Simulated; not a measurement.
# Au3Cu, a composed functional: a self-consistent calculation at fixed positions

Program: an electronic-structure code (development build), plane waves with its own PAW datasets. The cell matches entry 1510492 of the Crystallography Open Database, at 1.020 times its volume per atom.

## Input

Lengths are in Å, energies in eV and positions fractional. Keys for the starting density, mixing and convergence are left out.

```yaml
crystal:
  lattice:
    - [4.00627066, 0.0, 0.0]
    - [0.0, 4.00627066, 0.0]
    - [0.0, 0.0, 4.00627066]
  atoms:
    - { symbol: Au, position: [0.0, 0.5, 0.5] }
    - { symbol: Au, position: [0.5, 0.0, 0.5] }
    - { symbol: Au, position: [0.5, 0.5, 0.0] }
    - { symbol: Cu, position: [0.0, 0.0, 0.0] }
kpoints:
  mp_grid: { grid: [5, 5, 5], shift: [0.5, 0.5, 0.5] }
magnetization:
  spin_polarized: false
scf:
  occupations: { method: fermi_dirac }
  lower_state_search: "off"
hamiltonian:
  pseudopotentials: { kind: paw }
  xc: { exchange: r2scan, correlation: pbesol }
basis:
  ecutwfc: 500
```

## Result

- Free energy: -46168.5949 eV per cell, -11542.1487 eV per atom (its zero depends on the PAW datasets)
- Energy extrapolated to zero smearing: -46168.5685 eV per cell
- Valence electrons: 76
- k-points at the start of the run: 10
- Spin: not polarised

Electrons near each atom are the smooth valence density's integral over a sphere (radii in Å: Au 1.40, Cu 1.40). The spheres may overlap, only waves up to 11 Å⁻¹ are summed, and the values aren't ionic charges.

| Atom | Electrons |
|---|---|
| Au 1 | 17.90 |
| Au 2 | 17.90 |
| Au 3 | 17.90 |
| Cu 4 | 18.38 |

Long-wave Fourier components of the smooth valence density, as its integral over the cell times exp(-iG·r), in electrons:

| h k l | d, Å | Re | Im |
|---|---|---|---|
| 0 0 1 | 4.006 | 1.88 | 0.00 |
| 0 1 0 | 4.006 | 1.88 | 0.00 |
| 1 0 0 | 4.006 | 1.88 | 0.00 |
| 0 1 1 | 2.833 | 3.07 | 0.00 |
| 0 1 -1 | 2.833 | 3.07 | 0.00 |
| 1 0 1 | 2.833 | 3.07 | 0.00 |
| 1 0 -1 | 2.833 | 3.07 | 0.00 |
| 1 1 0 | 2.833 | 3.07 | 0.00 |
| 1 -1 0 | 2.833 | 3.07 | 0.00 |
| 1 1 1 | 2.313 | 39.1 | 0.00 |
| 1 1 -1 | 2.313 | 39.1 | 0.00 |
| 1 -1 1 | 2.313 | 39.1 | 0.00 |
| 1 -1 -1 | 2.313 | 39.1 | 0.00 |
| 0 0 2 | 2.003 | 32.8 | 0.00 |

This state isn't known to be the ground state.
